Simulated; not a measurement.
# Ca2Sn6, PBE: a self-consistent calculation at fixed positions

Program: an electronic-structure code (development build), plane waves with its own PAW datasets. The cell is strained, with displaced atoms. It was generated, and needn't be a real material.

## Input

Lengths are in Å, energies in eV and positions fractional. Keys for the starting density, mixing and convergence are left out.

```yaml
crystal:
  lattice:
    - [9.367484, -0.031561, -0.011335]
    - [-0.015781, 4.972831, -0.036056]
    - [-0.005668, -0.036056, 4.775783]
  atoms:
    - { symbol: Ca, position: [0.984257, 0.044571, 0.996461] }
    - { symbol: Ca, position: [0.514777, 0.059921, 0.975533] }
    - { symbol: Sn, position: [0.028648, 0.486768, 0.491309] }
    - { symbol: Sn, position: [0.516475, 0.499579, 0.513662] }
    - { symbol: Sn, position: [0.257403, 0.004705, 0.486187] }
    - { symbol: Sn, position: [0.7712, 0.030267, 0.518974] }
    - { symbol: Sn, position: [0.261825, 0.485757, 0.054643] }
    - { symbol: Sn, position: [0.744715, 0.473874, 0.974479] }
kpoints:
  mp_grid: { grid: [2, 4, 4], shift: [0.5, 0.0, 0.0] }
magnetization:
  spin_polarized: false
scf:
  occupations: { method: methfessel_paxton, width: 0.0476 }
  lower_state_search: "off"
hamiltonian:
  pseudopotentials: { kind: paw }
  xc: pbe
basis:
  ecutwfc: 420
```

## Result

- Free energy: -39781.1702 eV per cell, -4972.6463 eV per atom (its zero depends on the PAW datasets)
- Energy extrapolated to zero smearing: -39781.1702 eV per cell
- Valence electrons: 104
- k-points at the start of the run: 16
- Spin: not polarised

Electrons near each atom are the smooth valence density's integral over a sphere (radii in Å: Ca 1.40, Sn 1.40). The spheres may overlap, only waves up to 11 Å⁻¹ are summed, and the values aren't ionic charges.

| Atom | Electrons |
|---|---|
| Ca 1 | 8.49 |
| Ca 2 | 8.50 |
| Sn 3 | 12.18 |
| Sn 4 | 12.18 |
| Sn 5 | 12.15 |
| Sn 6 | 12.21 |
| Sn 7 | 12.17 |
| Sn 8 | 12.22 |

Long-wave Fourier components of the smooth valence density, as its integral over the cell times exp(-iG·r), in electrons:

| h k l | d, Å | Re | Im |
|---|---|---|---|
| 1 0 0 | 9.367 | -0.42 | 0.73 |
| 0 1 0 | 4.972 | -7.74 | -11.2 |
| 0 0 1 | 4.775 | -7.51 | 0.10 |
| 2 0 0 | 4.684 | -7.43 | -1.18 |
| 1 -1 0 | 4.404 | -0.36 | 2.23 |
| 1 1 0 | 4.380 | 5.11 | 1.66 |
| 1 0 -1 | 4.259 | 5.75 | 4.74 |
| 1 0 1 | 4.250 | -9.32 | 0.81 |
| 0 1 -1 | 3.470 | -6.12 | -6.18 |
| 2 -1 0 | 3.421 | -5.81 | 8.10 |
| 0 1 1 | 3.419 | -5.06 | -0.87 |
| 2 1 0 | 3.398 | -5.50 | 7.07 |
| 2 0 -1 | 3.348 | -5.38 | -0.08 |
| 2 0 1 | 3.340 | -4.48 | 5.19 |

This state isn't known to be the ground state.
